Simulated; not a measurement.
# Si2Gd2Se2, PBE: a self-consistent calculation at fixed positions

Program: an electronic-structure code (development build), plane waves with its own PAW datasets. The cell is a known structure type with other elements put in, then strained and with its atoms displaced. It was generated, and needn't be a real material.

## Input

Lengths are in Å, energies in eV and positions fractional. Keys for the starting density, mixing and convergence are left out.

```yaml
crystal:
  lattice:
    - [4.018002, -0.072954, -0.057426]
    - [-0.072954, 4.002286, 0.00828]
    - [-0.128236, 0.01849, 8.945013]
  atoms:
    - { symbol: Si, position: [0.046197, 0.956814, 0.999413] }
    - { symbol: Si, position: [0.481788, 0.50138, 0.981422] }
    - { symbol: Gd, position: [0.024266, 0.494822, 0.264602] }
    - { symbol: Gd, position: [0.505763, 0.015721, 0.754455] }
    - { symbol: Se, position: [0.000476, 0.486303, 0.614468] }
    - { symbol: Se, position: [0.527301, 0.985502, 0.38861] }
kpoints:
  mp_grid: { grid: [5, 5, 2], shift: [0.0, 0.0, 0.0] }
magnetization:
  spin_polarized: false
scf:
  occupations: { method: fermi_dirac }
  lower_state_search: "off"
hamiltonian:
  pseudopotentials: { kind: paw }
  xc: pbe
basis:
  ecutwfc: 420
```

## Result

- Free energy: -30865.5371 eV per cell, -5144.2562 eV per atom (its zero depends on the PAW datasets)
- Energy extrapolated to zero smearing: -30864.7236 eV per cell
- Valence electrons: 76
- k-points at the start of the run: 26
- Spin: not polarised

Electrons near each atom are the smooth valence density's integral over a sphere (radii in Å: Si 1.40, Gd 1.40, Se 1.40). The spheres may overlap, only waves up to 11 Å⁻¹ are summed, and the values aren't ionic charges.

| Atom | Electrons |
|---|---|
| Si 1 | 3.11 |
| Si 2 | 3.15 |
| Gd 3 | 15.77 |
| Gd 4 | 15.85 |
| Se 5 | 14.92 |
| Se 6 | 14.94 |

Long-wave Fourier components of the smooth valence density, as its integral over the cell times exp(-iG·r), in electrons:

| h k l | d, Å | Re | Im |
|---|---|---|---|
| 0 0 1 | 8.942 | -17.3 | 0.72 |
| 0 0 2 | 4.471 | -18.6 | 3.75 |
| 1 0 0 | 4.015 | -0.06 | -0.19 |
| 0 1 0 | 4.000 | -0.09 | -1.06 |
| 1 0 -1 | 3.702 | -0.62 | 6.48 |
| 0 1 1 | 3.656 | 3.52 | 8.51 |
| 0 1 -1 | 3.647 | -0.95 | -7.64 |
| 1 0 1 | 3.624 | -2.36 | -10.5 |
| 1 0 -2 | 3.030 | 1.44 | 21.6 |
| 0 1 2 | 2.986 | -1.48 | 21.6 |
| 0 0 3 | 2.981 | 15.2 | -0.29 |
| 0 1 -2 | 2.976 | 2.07 | -18.1 |
| 1 0 2 | 2.946 | -1.68 | -19.1 |
| 1 -1 0 | 2.887 | -39.2 | 4.53 |

This state isn't known to be the ground state.
